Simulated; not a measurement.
# Ge2, PBE: a self-consistent calculation at fixed positions

Program: an electronic-structure code (development build), plane waves with its own PAW datasets. The cell is a known structure type with other elements put in, at an estimated volume. It was generated, and needn't be a real material.

## Input

Lengths are in Å, energies in eV and positions fractional. Keys for the starting density, mixing and convergence are left out.

```yaml
crystal:
  lattice:
    - [0.0, 2.821945, 2.821945]
    - [2.821945, 0.0, 2.821945]
    - [2.821945, 2.821945, 0.0]
  atoms:
    - { symbol: Ge, position: [0.0, 0.0, 0.0] }
    - { symbol: Ge, position: [0.25, 0.25, 0.25] }
kpoints:
  mp_grid: { grid: [6, 6, 6], shift: [0.0, 0.0, 0.0] }
magnetization:
  spin_polarized: false
scf:
  occupations: { method: fermi_dirac, width: 0.0128 }
  lower_state_search: "off"
hamiltonian:
  pseudopotentials: { kind: paw }
  xc: pbe
basis:
  ecutwfc: 420
```

## Result

- Free energy: -8589.8877 eV per cell, -4294.9438 eV per atom (its zero depends on the PAW datasets)
- Energy extrapolated to zero smearing: -8589.8877 eV per cell
- Valence electrons: 28
- k-points at the start of the run: 16
- Spin: not polarised

Electrons near each atom are the smooth valence density's integral over a sphere (radii in Å: Ge 1.40). The spheres may overlap, only waves up to 11 Å⁻¹ are summed, and the values aren't ionic charges.

| Atom | Electrons |
|---|---|
| Ge 1 | 13.07 |
| Ge 2 | 13.07 |

Long-wave Fourier components of the smooth valence density, as its integral over the cell times exp(-iG·r), in electrons:

| h k l | d, Å | Re | Im |
|---|---|---|---|
| 0 0 1 | 3.259 | 10.1 | -10.1 |
| 0 1 0 | 3.259 | 10.1 | -10.1 |
| 1 0 0 | 3.259 | 10.1 | -10.1 |
| 1 1 1 | 3.259 | 10.1 | 10.1 |
| 0 1 -1 | 1.995 | 14.5 | 0.00 |
| 1 0 -1 | 1.995 | 14.5 | 0.00 |
| 1 1 2 | 1.995 | 14.5 | 0.00 |
| 1 2 1 | 1.995 | 14.5 | 0.00 |
| 1 -1 0 | 1.995 | 14.5 | 0.00 |
| 2 1 1 | 1.995 | 14.5 | 0.00 |
| 0 1 2 | 1.702 | 6.28 | 6.28 |
| 0 2 1 | 1.702 | 6.28 | 6.28 |
| 1 0 2 | 1.702 | 6.28 | 6.28 |
| 1 1 -1 | 1.702 | 6.28 | -6.28 |

This state isn't known to be the ground state.
